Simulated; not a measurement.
# Eu4Ge2S8, r2SCAN: a self-consistent calculation at fixed positions

Program: an electronic-structure code (development build), plane waves with its own PAW datasets. The cell is a known structure type with other elements put in, at an estimated volume. It was generated, and needn't be a real material.

## Input

Lengths are in Å, energies in eV and positions fractional. Keys for the starting density, mixing and convergence are left out.

```yaml
crystal:
  lattice:
    - [6.508955, 0.0, 0.0]
    - [0.0, 6.5758, 0.0]
    - [-2.569012, 0.0, 7.772524]
  atoms:
    - { symbol: Eu, position: [0.71526, 0.25, 0.04825] }
    - { symbol: Eu, position: [0.28474, 0.75, 0.95175] }
    - { symbol: Eu, position: [0.77759, 0.25, 0.57195] }
    - { symbol: Eu, position: [0.22241, 0.75, 0.42805] }
    - { symbol: Ge, position: [0.2807, 0.25, 0.204] }
    - { symbol: Ge, position: [0.7193, 0.75, 0.796] }
    - { symbol: S, position: [0.114, 0.25, 0.9362] }
    - { symbol: S, position: [0.886, 0.75, 0.0638] }
    - { symbol: S, position: [0.0833, 0.25, 0.3663] }
    - { symbol: S, position: [0.9167, 0.75, 0.6337] }
    - { symbol: S, position: [0.4948, 0.999, 0.26449] }
    - { symbol: S, position: [0.5052, 0.499, 0.73551] }
    - { symbol: S, position: [0.5052, 0.001, 0.73551] }
    - { symbol: S, position: [0.4948, 0.501, 0.26449] }
kpoints:
  mp_grid: { grid: [3, 3, 3], shift: [0.5, 0.5, 0.0] }
magnetization:
  spin_polarized: false
scf:
  occupations: { method: fermi_dirac }
  lower_state_search: standard
hamiltonian:
  pseudopotentials: { kind: paw }
  xc: r2scan
basis:
  ecutwfc: 500
```

## Result

- Free energy: -50963.6294 eV per cell, -3640.2592 eV per atom (its zero depends on the PAW datasets)
- Energy extrapolated to zero smearing: -50963.3130 eV per cell
- Valence electrons: 144
- k-points at the start of the run: 14 (the crystal's symmetry wasn't imposed)
- Spin: not polarised

Electrons near each atom are the smooth valence density's integral over a sphere (radii in Å: Eu 1.40, Ge 1.40, S 1.32). The spheres may overlap, only waves up to 11 Å⁻¹ are summed, and the values aren't ionic charges.

| Atom | Electrons |
|---|---|
| Eu 1 | 14.71 |
| Eu 2 | 14.71 |
| Eu 3 | 14.72 |
| Eu 4 | 14.72 |
| Ge 5 | 13.93 |
| Ge 6 | 13.93 |
| S 7 | 5.47 |
| S 8 | 5.47 |
| S 9 | 5.49 |
| S 10 | 5.49 |
| S 11 | 5.53 |
| S 12 | 5.53 |
| S 13 | 5.53 |
| S 14 | 5.53 |

Long-wave Fourier components of the smooth valence density, as its integral over the cell times exp(-iG·r), in electrons:

| h k l | d, Å | Re | Im |
|---|---|---|---|
| 0 0 1 | 7.772 | 9.88 | 0.00 |
| 1 0 0 | 6.180 | -9.90 | 0.00 |
| 1 0 -1 | 5.806 | 20.2 | 0.00 |
| 0 1 1 | 5.020 | -22.2 | 0.00 |
| 0 1 -1 | 5.020 | 22.2 | 0.00 |
| 1 1 0 | 4.503 | 17.5 | 0.01 |
| 1 -1 0 | 4.503 | -17.5 | 0.01 |
| 1 1 -1 | 4.352 | -12.0 | 0.00 |
| 1 -1 -1 | 4.352 | 12.0 | 0.00 |
| 1 0 1 | 4.233 | -33.5 | 0.00 |
| 0 0 2 | 3.886 | 5.13 | 0.00 |
| 1 0 -2 | 3.885 | -7.02 | 0.00 |
| 1 1 1 | 3.559 | -2.27 | 0.00 |
| 1 -1 1 | 3.559 | 2.27 | 0.00 |

This state isn't known to be the ground state.
